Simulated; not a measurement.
# Fe2K2Se4, a composed functional: a self-consistent calculation at fixed positions

Program: an electronic-structure code (development build), plane waves with its own PAW datasets. The cell is a known structure type with other elements put in, at an estimated volume. It was generated, and needn't be a real material.

## Input

Lengths are in Å, energies in eV and positions fractional. Keys for the starting density, mixing and convergence are left out.

```yaml
crystal:
  lattice:
    - [3.70876209, 5.93286761, 0.0]
    - [3.70876209, -5.93286761, 0.0]
    - [2.22931049, 0.0, -5.20136885]
  atoms:
    - { symbol: Fe, position: [0.002, 0.998, 0.75] }
    - { symbol: Fe, position: [0.998, 0.002, 0.25] }
    - { symbol: K, position: [0.359, 0.641, 0.75] }
    - { symbol: K, position: [0.641, 0.359, 0.25] }
    - { symbol: Se, position: [0.295, 0.077, 0.877] }
    - { symbol: Se, position: [0.923, 0.705, 0.623] }
    - { symbol: Se, position: [0.705, 0.923, 0.123] }
    - { symbol: Se, position: [0.077, 0.295, 0.377] }
kpoints:
  mp_grid: { grid: [2, 2, 2], shift: [0, 0, 0] }
magnetization:
  spin_polarized: false
scf:
  occupations: { method: fermi_dirac }
hamiltonian:
  pseudopotentials: { kind: paw }
  xc:
    exchange: pbe
    correlation: pbe
    exx: { coeff: 0.379, omega: 0.213 }
basis:
  ecutwfc: 420
```

## Result

The hybrid ran on the mesh above. Its free energy and density were then corrected to a 3×3×4 mesh, by adding the change that a PBE run showed between the two meshes.

- Free energy: -33921.5398 eV per cell, -4240.1925 eV per atom (its zero depends on the PAW datasets)
- Valence electrons: 114
- k-points at the start of the run: 6
- Spin: not polarised

Electrons near each atom are the smooth valence density's integral over a sphere (radii in Å: Fe 1.40, K 1.40, Se 1.40). The spheres may overlap, only waves up to 11 Å⁻¹ are summed, and the values aren't ionic charges.

| Atom | Electrons |
|---|---|
| Fe 1 | 15.99 |
| Fe 2 | 15.99 |
| K 3 | 7.80 |
| K 4 | 7.80 |
| Se 5 | 15.16 |
| Se 6 | 15.16 |
| Se 7 | 15.16 |
| Se 8 | 15.16 |

Long-wave Fourier components of the smooth valence density, as its integral over the cell times exp(-iG·r), in electrons:

| h k l | d, Å | Re | Im |
|---|---|---|---|
| 1 -1 0 | 5.933 | 37.5 | 0.00 |
| 1 0 0 | 5.911 | 37.0 | 0.00 |
| 0 1 0 | 5.911 | 37.0 | 0.00 |
| 0 1 1 | 4.802 | 2.44 | 0.00 |
| 1 0 1 | 4.802 | -2.44 | 0.00 |
| 1 -1 -1 | 3.911 | -23.2 | 0.00 |
| 1 -1 1 | 3.911 | 23.2 | 0.00 |
| 1 -2 0 | 3.421 | 25.5 | 0.00 |
| 2 -1 0 | 3.421 | 25.5 | 0.00 |
| 1 1 0 | 3.409 | 2.98 | 0.00 |
| 1 0 -1 | 3.375 | -36.5 | 0.00 |
| 0 1 -1 | 3.375 | 36.5 | 0.00 |
| 1 -2 -1 | 3.159 | 9.53 | 0.00 |
| 2 -1 1 | 3.159 | -9.53 | 0.00 |

This state isn't known to be the ground state.
